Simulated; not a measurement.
# Ge6ZrCo6, BLYP: a self-consistent calculation at fixed positions

Program: an electronic-structure code (development build), plane waves with its own PAW datasets. The cell is strained, with displaced atoms. It was generated, and needn't be a real material.

## Input

Lengths are in Å, energies in eV and positions fractional. Keys for the starting density, mixing and convergence are left out.

```yaml
crystal:
  lattice:
    - [2.532938, 4.385427, -0.005965]
    - [-2.530581, 4.384066, -0.005983]
    - [2.7e-05, -0.010643, 7.806902]
  atoms:
    - { symbol: Ge, position: [0.340315, 0.31618, 0.002631] }
    - { symbol: Ge, position: [0.670224, 0.680202, 0.997525] }
    - { symbol: Ge, position: [0.986894, 0.002707, 0.321527] }
    - { symbol: Ge, position: [0.997586, 0.978039, 0.653198] }
    - { symbol: Zr, position: [0.989179, 0.992715, 0.011433] }
    - { symbol: Co, position: [0.518594, 0.489077, 0.254559] }
    - { symbol: Co, position: [0.497535, 0.012196, 0.250169] }
    - { symbol: Co, position: [0.995892, 0.494519, 0.247779] }
    - { symbol: Co, position: [0.015141, 0.501777, 0.757587] }
    - { symbol: Co, position: [0.505099, 0.989532, 0.75056] }
    - { symbol: Co, position: [0.522488, 0.473576, 0.751481] }
    - { symbol: Ge, position: [0.319014, 0.355842, 0.490765] }
    - { symbol: Ge, position: [0.654682, 0.671559, 0.484264] }
kpoints:
  mp_grid: { grid: [4, 4, 3], shift: [0.5, 0.5, 0.5] }
magnetization:
  spin_polarized: false
scf:
  occupations: { method: gaussian, width: 0.068 }
  lower_state_search: "off"
hamiltonian:
  pseudopotentials: { kind: paw }
  xc: blyp
basis:
  ecutwfc: 420
```

## Result

- Free energy: -60833.9394 eV per cell, -4679.5338 eV per atom (its zero depends on the PAW datasets)
- Energy extrapolated to zero smearing: -60833.9300 eV per cell
- Valence electrons: 198
- k-points at the start of the run: 24
- Spin: not polarised

Electrons near each atom are the smooth valence density's integral over a sphere (radii in Å: Ge 1.40, Zr 1.40, Co 1.39). The spheres may overlap, only waves up to 11 Å⁻¹ are summed, and the values aren't ionic charges.

| Atom | Electrons |
|---|---|
| Ge 1 | 13.49 |
| Ge 2 | 13.49 |
| Ge 3 | 13.40 |
| Ge 4 | 13.05 |
| Zr 5 | 10.22 |
| Co 6 | 17.23 |
| Co 7 | 17.24 |
| Co 8 | 17.21 |
| Co 9 | 17.05 |
| Co 10 | 17.06 |
| Co 11 | 17.03 |
| Ge 12 | 13.31 |
| Ge 13 | 13.33 |

Long-wave Fourier components of the smooth valence density, as its integral over the cell times exp(-iG·r), in electrons:

| h k l | d, Å | Re | Im |
|---|---|---|---|
| 0 0 1 | 7.807 | -1.74 | -3.88 |
| 1 0 0 | 4.386 | -20.8 | 4.17 |
| 1 1 0 | 4.385 | -21.7 | 4.53 |
| 0 1 0 | 4.384 | -19.9 | -1.20 |
| 0 0 2 | 3.903 | -44.3 | 2.78 |
| 1 1 -1 | 3.828 | -4.35 | 0.57 |
| 1 0 -1 | 3.826 | -4.19 | 1.77 |
| 0 1 -1 | 3.825 | 1.38 | -1.06 |
| 1 0 1 | 3.822 | -1.36 | 0.70 |
| 0 1 1 | 3.820 | -3.69 | -1.95 |
| 1 1 1 | 3.819 | -9.95 | -0.76 |
| 1 1 -2 | 2.920 | -0.34 | 3.11 |
| 1 0 -2 | 2.918 | 3.77 | 0.81 |
| 0 1 -2 | 2.917 | 2.88 | 9.45 |

This state isn't known to be the ground state.
